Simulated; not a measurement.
# Co2MoB4, PBE: a self-consistent calculation at fixed positions

Program: an electronic-structure code (development build), plane waves with its own PAW datasets. The cell is strained, with displaced atoms. It was generated, and needn't be a real material.

## Input

Lengths are in Å, energies in eV and positions fractional. Keys for the starting density, mixing and convergence are left out.

```yaml
crystal:
  lattice:
    - [-0.008445, 0.016686, 3.005014]
    - [3.094621, -0.003216, -0.008615]
    - [1.544968, 6.188581, -1.472066]
  atoms:
    - { symbol: Co, position: [0.16269, 0.860767, 0.335483] }
    - { symbol: Co, position: [0.784772, 0.225654, 0.605296] }
    - { symbol: Mo, position: [0.477681, 0.952564, 0.008309] }
    - { symbol: B, position: [0.40286, 0.619697, 0.762635] }
    - { symbol: B, position: [0.62713, 0.348856, 0.22918] }
    - { symbol: B, position: [0.934022, 0.558134, 0.898642] }
    - { symbol: B, position: [0.058457, 0.470113, 0.107043] }
kpoints:
  mp_grid: { grid: [6, 6, 3], shift: [0.5, 0.0, 0.0] }
magnetization:
  spin_polarized: false
scf:
  occupations: { method: fermi_dirac, width: 0.045 }
  lower_state_search: "off"
hamiltonian:
  pseudopotentials: { kind: paw }
  xc: pbe
basis:
  ecutwfc: 420
```

## Result

- Free energy: -15828.1617 eV per cell, -2261.1660 eV per atom (its zero depends on the PAW datasets)
- Energy extrapolated to zero smearing: -15828.1463 eV per cell
- Valence electrons: 60
- k-points at the start of the run: 54
- Spin: not polarised

Electrons near each atom are the smooth valence density's integral over a sphere (radii in Å: Co 1.39, Mo 1.40, B 1.15). The spheres may overlap, only waves up to 11 Å⁻¹ are summed, and the values aren't ionic charges.

| Atom | Electrons |
|---|---|
| Co 1 | 17.27 |
| Co 2 | 16.70 |
| Mo 3 | 13.98 |
| B 4 | 3.35 |
| B 5 | 3.70 |
| B 6 | 4.30 |
| B 7 | 4.58 |

Long-wave Fourier components of the smooth valence density, as its integral over the cell times exp(-iG·r), in electrons:

| h k l | d, Å | Re | Im |
|---|---|---|---|
| 0 0 1 | 6.198 | -3.96 | -4.55 |
| 0 0 2 | 3.099 | 2.93 | -2.21 |
| 0 1 0 | 3.004 | 12.8 | -0.40 |
| 0 1 1 | 3.001 | 12.8 | 1.06 |
| 1 0 0 | 2.928 | 2.29 | 0.74 |
| 1 0 -1 | 2.913 | 4.58 | -1.32 |
| 0 1 -1 | 2.479 | -13.6 | 12.0 |
| 0 1 2 | 2.474 | -15.6 | -0.61 |
| 1 0 1 | 2.443 | -23.6 | -7.88 |
| 1 0 -2 | 2.417 | -24.3 | 2.87 |
| 1 -1 -1 | 2.162 | 14.4 | 5.07 |
| 1 1 0 | 2.150 | 15.4 | -4.21 |
| 0 0 3 | 2.066 | 17.4 | 7.95 |
| 1 -1 0 | 2.047 | -17.7 | -5.12 |

This state isn't known to be the ground state.
